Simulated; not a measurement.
# Ca2H2I2, a composed functional: a self-consistent calculation at fixed positions

Program: an electronic-structure code (development build), plane waves with its own PAW datasets. The cell is a known structure type with other elements put in, then strained and with its atoms displaced. It was generated, and needn't be a real material.

## Input

Lengths are in Å, energies in eV and positions fractional. Keys for the starting density, mixing and convergence are left out.

```yaml
crystal:
  lattice:
    - [4.165017, 0.090722, 0.070955]
    - [0.090722, 4.05207, 0.043545]
    - [0.145497, 0.089292, 8.71786]
  atoms:
    - { symbol: Ca, position: [0.005597, 0.488549, 0.142407] }
    - { symbol: Ca, position: [0.527662, 0.990129, 0.870626] }
    - { symbol: H, position: [0.983687, 0.967111, 3.2e-05] }
    - { symbol: H, position: [0.516006, 0.496807, 0.998668] }
    - { symbol: I, position: [0.006168, 0.506383, 0.678033] }
    - { symbol: I, position: [0.481211, 0.025483, 0.336512] }
kpoints:
  mp_grid: { grid: [4, 5, 2], shift: [0.0, 0.5, 0.5] }
magnetization:
  spin_polarized: false
scf:
  occupations: { method: fermi_dirac }
  lower_state_search: "off"
hamiltonian:
  pseudopotentials: { kind: paw }
  xc: { exchange: { rpw86: 0.79, b88: 0.21 }, correlation: lyp }
basis:
  ecutwfc: 420
```

## Result

- Free energy: -18816.7075 eV per cell, -3136.1179 eV per atom (its zero depends on the PAW datasets)
- Energy extrapolated to zero smearing: -18816.7075 eV per cell
- Valence electrons: 56
- k-points at the start of the run: 20
- Spin: not polarised

Electrons near each atom are the smooth valence density's integral over a sphere (radii in Å: Ca 1.40, H 0.66, I 1.40). The spheres may overlap, only waves up to 11 Å⁻¹ are summed, and the values aren't ionic charges.

| Atom | Electrons |
|---|---|
| Ca 1 | 8.37 |
| Ca 2 | 8.39 |
| H 3 | 0.69 |
| H 4 | 0.69 |
| I 5 | 15.14 |
| I 6 | 15.14 |

Long-wave Fourier components of the smooth valence density, as its integral over the cell times exp(-iG·r), in electrons:

| h k l | d, Å | Re | Im |
|---|---|---|---|
| 0 0 1 | 8.713 | -1.28 | 0.23 |
| 0 0 2 | 4.356 | -14.1 | 1.47 |
| 1 0 0 | 4.160 | 0.18 | -0.82 |
| 0 1 0 | 4.048 | -0.17 | -1.40 |
| 1 0 1 | 3.803 | -1.25 | 13.1 |
| 1 0 -1 | 3.707 | 2.38 | -9.41 |
| 0 1 1 | 3.700 | -3.23 | -10.1 |
| 0 1 -1 | 3.644 | 2.22 | 11.9 |
| 1 0 2 | 3.060 | -2.95 | -27.3 |
| 0 1 2 | 2.995 | 3.49 | 28.6 |
| 1 1 0 | 2.967 | -29.4 | 1.82 |
| 1 0 -2 | 2.960 | -2.05 | 28.5 |
| 0 1 -2 | 2.937 | 1.46 | -26.6 |
| 0 0 3 | 2.904 | 11.9 | -1.53 |

This state isn't known to be the ground state.
